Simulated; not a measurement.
# Mn2Br6I2, PBE +U: a self-consistent calculation at fixed positions

Program: an electronic-structure code (development build), plane waves with its own PAW datasets. The cell is a known structure type with other elements put in, at an estimated volume. It was generated, and needn't be a real material.

## Input

Lengths are in Å, energies in eV and positions fractional. Keys for the starting density, mixing and convergence are left out.

```yaml
crystal:
  lattice:
    - [3.807682, 6.595097, 0.0]
    - [-3.807682, 6.595097, 0.0]
    - [0.0, 0.0, 6.396503]
  atoms:
    - { symbol: Mn, position: [0.0, 0.0, 0.0] }
    - { symbol: Mn, position: [0.0, 0.0, 0.5] }
    - { symbol: Br, position: [0.165, 0.165, 0.25] }
    - { symbol: Br, position: [0.835, 0.33, 0.75] }
    - { symbol: Br, position: [0.67, 0.165, 0.25] }
    - { symbol: Br, position: [0.835, 0.835, 0.75] }
    - { symbol: Br, position: [0.165, 0.67, 0.25] }
    - { symbol: Br, position: [0.33, 0.835, 0.75] }
    - { symbol: I, position: [0.3333, 0.3334, 0.75] }
    - { symbol: I, position: [0.6666, 0.6667, 0.25] }
kpoints:
  mp_grid: { grid: [3, 3, 3], shift: [0.0, 0.0, 0.0] }
magnetization:
  spin_polarized: false
scf:
  occupations: { method: fermi_dirac }
  lower_state_search: "off"
hamiltonian:
  pseudopotentials: { kind: paw }
  xc: pbe
  hubbard:
    projectors: all-electron-ortho-atomic
    sites: [{ species: Br, l: p, u_eff: 1.65 }]
basis:
  ecutwfc: 420
```

## Result

- Free energy: -39518.5954 eV per cell, -3951.8595 eV per atom (its zero depends on the PAW datasets)
- Energy extrapolated to zero smearing: -39518.2643 eV per cell
- Valence electrons: 106
- k-points at the start of the run: 8
- Spin: not polarised

Electrons near each atom are the smooth valence density's integral over a sphere (radii in Å: Mn 1.40, Br 1.40, I 1.40). The spheres may overlap, only waves up to 11 Å⁻¹ are summed, and the values aren't ionic charges.

| Atom | Electrons |
|---|---|
| Mn 1 | 13.89 |
| Mn 2 | 13.89 |
| Br 3 | 5.95 |
| Br 4 | 5.95 |
| Br 5 | 5.95 |
| Br 6 | 5.95 |
| Br 7 | 5.95 |
| Br 8 | 5.95 |
| I 9 | 14.87 |
| I 10 | 14.87 |

Eigenvalues of the Hubbard occupation matrices (for one spin):

- Br 3 4p: 0.84 0.87 0.93
- Br 4 4p: 0.84 0.87 0.93
- Br 5 4p: 0.84 0.87 0.93
- Br 6 4p: 0.84 0.87 0.93
- Br 7 4p: 0.84 0.87 0.93
- Br 8 4p: 0.84 0.87 0.93

Long-wave Fourier components of the smooth valence density, as its integral over the cell times exp(-iG·r), in electrons:

| h k l | d, Å | Re | Im |
|---|---|---|---|
| 0 1 0 | 6.595 | 18.4 | 0.00 |
| 1 0 0 | 6.595 | 18.4 | 0.00 |
| 1 1 0 | 6.595 | 18.4 | 0.00 |
| 0 1 1 | 4.592 | 14.9 | -0.01 |
| 0 1 -1 | 4.592 | -14.9 | 0.01 |
| 1 0 1 | 4.592 | 14.9 | 0.01 |
| 1 0 -1 | 4.592 | -14.9 | -0.01 |
| 1 1 1 | 4.592 | -15.0 | 0.00 |
| 1 1 -1 | 4.592 | 15.0 | 0.00 |
| 1 -1 0 | 3.808 | 39.0 | 0.01 |
| 1 2 0 | 3.808 | 39.0 | -0.01 |
| 2 1 0 | 3.808 | 39.0 | 0.01 |
| 0 2 0 | 3.297 | 0.92 | 0.01 |
| 2 0 0 | 3.297 | 0.92 | -0.01 |

This state isn't known to be the ground state.
